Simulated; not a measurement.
# RuSr2H6, a composed functional: a self-consistent calculation at fixed positions

Program: an electronic-structure code (development build), plane waves with its own PAW datasets. The cell is strained, with displaced atoms. It was generated, and needn't be a real material.

## Input

Lengths are in Å, energies in eV and positions fractional. Keys for the starting density, mixing and convergence are left out.

```yaml
crystal:
  lattice:
    - [0.071751, 3.901088, 3.867756]
    - [3.833143, 0.062616, 3.876891]
    - [3.858699, 3.935778, 0.03706]
  atoms:
    - { symbol: Ru, position: [0.955283, 0.993628, 0.031116] }
    - { symbol: Sr, position: [0.313822, 0.249802, 0.212485] }
    - { symbol: Sr, position: [0.757119, 0.778513, 0.714185] }
    - { symbol: H, position: [0.747512, 0.215658, 0.205251] }
    - { symbol: H, position: [0.236935, 0.731829, 0.283268] }
    - { symbol: H, position: [0.278097, 0.763207, 0.779725] }
    - { symbol: H, position: [0.744085, 0.265877, 0.747912] }
    - { symbol: H, position: [0.238576, 0.240021, 0.746032] }
    - { symbol: H, position: [0.786334, 0.790104, 0.269629] }
kpoints:
  mp_grid: { grid: [4, 4, 4], shift: [0.5, 0.5, 0.5] }
magnetization:
  spin_polarized: false
scf:
  occupations: { method: fermi_dirac }
  lower_state_search: "off"
hamiltonian:
  pseudopotentials: { kind: paw }
  xc: { exchange: r2scan, correlation: pbesol }
basis:
  ecutwfc: 500
```

## Result

- Free energy: -13123.2892 eV per cell, -1458.1432 eV per atom (its zero depends on the PAW datasets)
- Energy extrapolated to zero smearing: -13123.2892 eV per cell
- Valence electrons: 42
- k-points at the start of the run: 32
- Spin: not polarised

Electrons near each atom are the smooth valence density's integral over a sphere (radii in Å: Ru 1.40, Sr 1.40, H 0.66). The spheres may overlap, only waves up to 11 Å⁻¹ are summed, and the values aren't ionic charges.

| Atom | Electrons |
|---|---|
| Ru 1 | 15.63 |
| Sr 2 | 8.07 |
| Sr 3 | 8.03 |
| H 4 | 0.82 |
| H 5 | 0.63 |
| H 6 | 0.67 |
| H 7 | 0.65 |
| H 8 | 0.64 |
| H 9 | 0.86 |

Long-wave Fourier components of the smooth valence density, as its integral over the cell times exp(-iG·r), in electrons:

| h k l | d, Å | Re | Im |
|---|---|---|---|
| 1 1 1 | 4.511 | 15.2 | 1.42 |
| 0 0 1 | 4.454 | 12.6 | -2.39 |
| 0 1 0 | 4.415 | 14.1 | 0.40 |
| 1 0 0 | 4.400 | 9.91 | 3.99 |
| 1 0 1 | 3.886 | 1.57 | 0.76 |
| 1 1 0 | 3.853 | 1.55 | 7.84 |
| 0 1 1 | 3.809 | 1.64 | -4.09 |
| 1 1 2 | 2.755 | 15.9 | 0.36 |
| 2 1 1 | 2.746 | 14.3 | 1.39 |
| 0 1 -1 | 2.727 | 15.0 | -0.50 |
| 1 2 1 | 2.725 | 15.8 | 0.26 |
| 1 0 -1 | 2.693 | 13.3 | 1.03 |
| 1 -1 0 | 2.687 | 14.7 | 1.28 |
| 2 1 2 | 2.361 | 7.01 | 1.45 |

This state isn't known to be the ground state.
